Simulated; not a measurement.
# Cs2PtCl4, r2SCAN: a self-consistent calculation at fixed positions

Program: an electronic-structure code (development build), plane waves with its own PAW datasets. The cell is a known structure type with other elements put in, at an estimated volume. It was generated, and needn't be a real material.

## Input

Lengths are in Å, energies in eV and positions fractional. Keys for the starting density, mixing and convergence are left out.

```yaml
crystal:
  lattice:
    - [7.540893, 0.0, 0.0]
    - [0.0, 7.540893, 0.0]
    - [0.0, 0.0, 4.758131]
  atoms:
    - { symbol: Cs, position: [0.0, 0.5, 0.5] }
    - { symbol: Cs, position: [0.5, 0.0, 0.5] }
    - { symbol: Pt, position: [0.0, 0.0, 0.0] }
    - { symbol: Cl, position: [0.221, 0.221, 0.0] }
    - { symbol: Cl, position: [0.779, 0.221, 0.0] }
    - { symbol: Cl, position: [0.779, 0.779, 0.0] }
    - { symbol: Cl, position: [0.221, 0.779, 0.0] }
kpoints:
  mp_grid: { grid: [3, 3, 4], shift: [0.5, 0.5, 0.0] }
magnetization:
  spin_polarized: false
scf:
  occupations: { method: cold, width: 0.0117 }
  lower_state_search: "off"
hamiltonian:
  pseudopotentials: { kind: paw }
  xc: r2scan
basis:
  ecutwfc: 500
```

## Result

- Free energy: -28253.9845 eV per cell, -4036.2835 eV per atom (its zero depends on the PAW datasets)
- Energy extrapolated to zero smearing: -28253.9845 eV per cell
- Valence electrons: 64
- k-points at the start of the run: 9
- Spin: not polarised

Electrons near each atom are the smooth valence density's integral over a sphere (radii in Å: Cs 1.40, Pt 1.40, Cl 1.28). The spheres may overlap, only waves up to 11 Å⁻¹ are summed, and the values aren't ionic charges.

| Atom | Electrons |
|---|---|
| Cs 1 | 6.68 |
| Cs 2 | 6.68 |
| Pt 3 | 16.96 |
| Cl 4 | 6.25 |
| Cl 5 | 6.25 |
| Cl 6 | 6.25 |
| Cl 7 | 6.25 |

Long-wave Fourier components of the smooth valence density, as the integral over the cell of the density times exp(-iG·r), in electrons:

| h k l | d, Å | Re | Im |
|---|---|---|---|
| 0 1 0 | 7.541 | 21.1 | 0.00 |
| 1 0 0 | 7.541 | 21.1 | 0.00 |
| 1 1 0 | 5.332 | 3.66 | 0.00 |
| 1 -1 0 | 5.332 | 3.66 | 0.00 |
| 0 0 1 | 4.758 | 24.9 | 0.00 |
| 0 1 1 | 4.024 | 16.7 | 0.00 |
| 0 1 -1 | 4.024 | 16.7 | 0.00 |
| 1 0 1 | 4.024 | 16.7 | 0.00 |
| 1 0 -1 | 4.024 | 16.7 | 0.00 |
| 0 2 0 | 3.770 | 4.46 | 0.00 |
| 2 0 0 | 3.770 | 4.46 | 0.00 |
| 1 1 1 | 3.550 | 20.8 | 0.00 |
| 1 1 -1 | 3.550 | 20.8 | 0.00 |
| 1 -1 1 | 3.550 | 20.8 | 0.00 |

This state isn't known to be the ground state.
